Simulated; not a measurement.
# O8Sc2La2, PBE: a self-consistent calculation at fixed positions

Program: an electronic-structure code (development build), plane waves with its own PAW datasets. The cell is a known structure type with other elements put in, at an estimated volume. It was generated, and needn't be a real material.

## Input

Lengths are in Å, energies in eV and positions fractional. Keys for the starting density, mixing and convergence are left out.

```yaml
crystal:
  lattice:
    - [-5.698428, 0.0, 0.0]
    - [0.0, 0.0, 3.969473]
    - [0.0, 7.364657, 1.984737]
  atoms:
    - { symbol: O, position: [0.5784, 0.6992, 0.6016] }
    - { symbol: O, position: [0.0784, 0.3008, 0.3984] }
    - { symbol: Sc, position: [0.7808, 0.5859, 0.8282] }
    - { symbol: Sc, position: [0.2808, 0.4141, 0.1718] }
    - { symbol: O, position: [0.0486, 0.662, 0.676] }
    - { symbol: O, position: [0.5486, 0.338, 0.324] }
    - { symbol: La, position: [0.8212, 0.8324, 0.3352] }
    - { symbol: La, position: [0.3212, 0.1676, 0.6648] }
    - { symbol: O, position: [0.7504, 0.0847, 0.8306] }
    - { symbol: O, position: [0.2504, 0.9153, 0.1694] }
    - { symbol: O, position: [0.4386, 0.5311, 0.9378] }
    - { symbol: O, position: [0.9386, 0.4689, 0.0622] }
kpoints:
  mp_grid: { grid: [3, 5, 3], shift: [0.5, 0.5, 0.0] }
magnetization:
  spin_polarized: false
scf:
  occupations: { method: cold, width: 0.0138 }
  lower_state_search: "off"
hamiltonian:
  pseudopotentials: { kind: paw }
  xc: pbe
basis:
  ecutwfc: 420
```

## Result

- Free energy: -21320.6569 eV per cell, -1776.7214 eV per atom (its zero depends on the PAW datasets)
- Energy extrapolated to zero smearing: -21320.6571 eV per cell
- Valence electrons: 92
- k-points at the start of the run: 16
- Spin: not polarised

Electrons near each atom are the smooth valence density's integral over a sphere (radii in Å: O 0.95, Sc 1.40, La 1.40). The spheres may overlap, only waves up to 11 Å⁻¹ are summed, and the values aren't ionic charges.

| Atom | Electrons |
|---|---|
| O 1 | 5.63 |
| O 2 | 5.63 |
| Sc 3 | 10.83 |
| Sc 4 | 10.83 |
| O 5 | 5.63 |
| O 6 | 5.63 |
| La 7 | 8.14 |
| La 8 | 8.14 |
| O 9 | 5.57 |
| O 10 | 5.57 |
| O 11 | 5.56 |
| O 12 | 5.56 |

Long-wave Fourier components of the smooth valence density, as its integral over the cell times exp(-iG·r), in electrons:

| h k l | d, Å | Re | Im |
|---|---|---|---|
| 0 0 1 | 7.365 | 1.86 | 0.00 |
| 1 0 1 | 4.507 | -12.0 | -2.40 |
| 1 0 -1 | 4.507 | 12.0 | 2.40 |
| 0 1 0 | 3.833 | -17.2 | 0.00 |
| 0 1 1 | 3.833 | -17.2 | 0.00 |
| 0 0 2 | 3.682 | -14.6 | 0.00 |
| 1 1 0 | 3.180 | -10.0 | 2.73 |
| 1 1 1 | 3.180 | 10.0 | -2.73 |
| 1 -1 0 | 3.180 | 10.0 | -2.73 |
| 1 -1 -1 | 3.180 | -10.0 | 2.73 |
| 1 0 2 | 3.093 | -20.8 | 0.07 |
| 1 0 -2 | 3.093 | 20.8 | -0.07 |
| 0 1 2 | 3.087 | 1.05 | 0.00 |
| 0 1 -1 | 3.087 | 1.05 | 0.00 |

This state isn't known to be the ground state.
